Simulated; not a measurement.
# Cu6Sn2, PBEsol: a self-consistent calculation at fixed positions

Program: an electronic-structure code (development build), plane waves with its own PAW datasets. The cell is a slab in vacuum. It was generated, and needn't be a real material.

## Input

Lengths are in Å, energies in eV and positions fractional. Keys for the starting density, mixing and convergence are left out.

```yaml
crystal:
  lattice:
    - [4.321889, 0.0, 0.0]
    - [-0.002407, 4.743998, 0.0]
    - [0.0, 0.0, 21.20439126]
  atoms:
    - { symbol: Cu, position: [0.513277, 0.695253, 0.59913964] }
    - { symbol: Cu, position: [0.994128, 0.347528, 0.47075074] }
    - { symbol: Sn, position: [0.992849, 0.359479, 0.59481722] }
    - { symbol: Sn, position: [0.502867, 0.68078, 0.46924708] }
    - { symbol: Cu, position: [0.993648, 0.838738, 0.40193889] }
    - { symbol: Cu, position: [0.003725, 0.863555, 0.53196189] }
    - { symbol: Cu, position: [0.507198, 0.195686, 0.53157175] }
    - { symbol: Cu, position: [0.516554, 0.172398, 0.40086036] }
kpoints:
  mp_grid: { grid: [4, 4, 1], shift: [0.5, 0.0, 0.0] }
magnetization:
  spin_polarized: false
scf:
  occupations: { method: fermi_dirac }
  lower_state_search: "off"
hamiltonian:
  pseudopotentials: { kind: paw }
  xc: pbesol
efield:
  axis: 3
  dipole_correction: true
basis:
  ecutwfc: 420
```

## Result

- Free energy: -51428.3541 eV per cell, -6428.5443 eV per atom (its zero depends on the PAW datasets)
- Energy extrapolated to zero smearing: -51428.3044 eV per cell
- Valence electrons: 142
- k-points at the start of the run: 8
- Spin: not polarised

Electrons near each atom are the smooth valence density's integral over a sphere (radii in Å: Cu 1.40, Sn 1.40). The spheres may overlap, only waves up to 11 Å⁻¹ are summed, and the values aren't ionic charges.

| Atom | Electrons |
|---|---|
| Cu 1 | 18.36 |
| Cu 2 | 18.61 |
| Sn 3 | 12.34 |
| Sn 4 | 12.42 |
| Cu 5 | 18.28 |
| Cu 6 | 18.65 |
| Cu 7 | 18.67 |
| Cu 8 | 18.29 |

Long-wave Fourier components of the smooth valence density, as its integral over the cell times exp(-iG·r), in electrons:

| h k l | d, Å | Re | Im |
|---|---|---|---|
| 0 0 1 | 21.204 | -127 | -1.78 |
| 0 0 2 | 10.602 | 86.6 | 2.41 |
| 0 0 3 | 7.068 | -37.3 | -1.10 |
| 0 0 4 | 5.301 | -4.10 | -2.21 |
| 0 1 0 | 4.744 | 6.62 | -0.25 |
| 0 1 1 | 4.630 | -10.7 | -9.43 |
| 0 1 -1 | 4.630 | -0.68 | 12.4 |
| 0 1 2 | 4.330 | 11.3 | 10.9 |
| 0 1 -2 | 4.330 | -4.76 | -20.3 |
| 1 0 0 | 4.322 | 0.19 | 5.40 |
| 0 0 5 | 4.241 | 25.9 | 6.70 |
| 1 0 1 | 4.235 | -1.02 | -9.26 |
| 1 0 -1 | 4.235 | -1.82 | 0.13 |
| 1 0 2 | 4.002 | 3.91 | 10.4 |

This state isn't known to be the ground state.
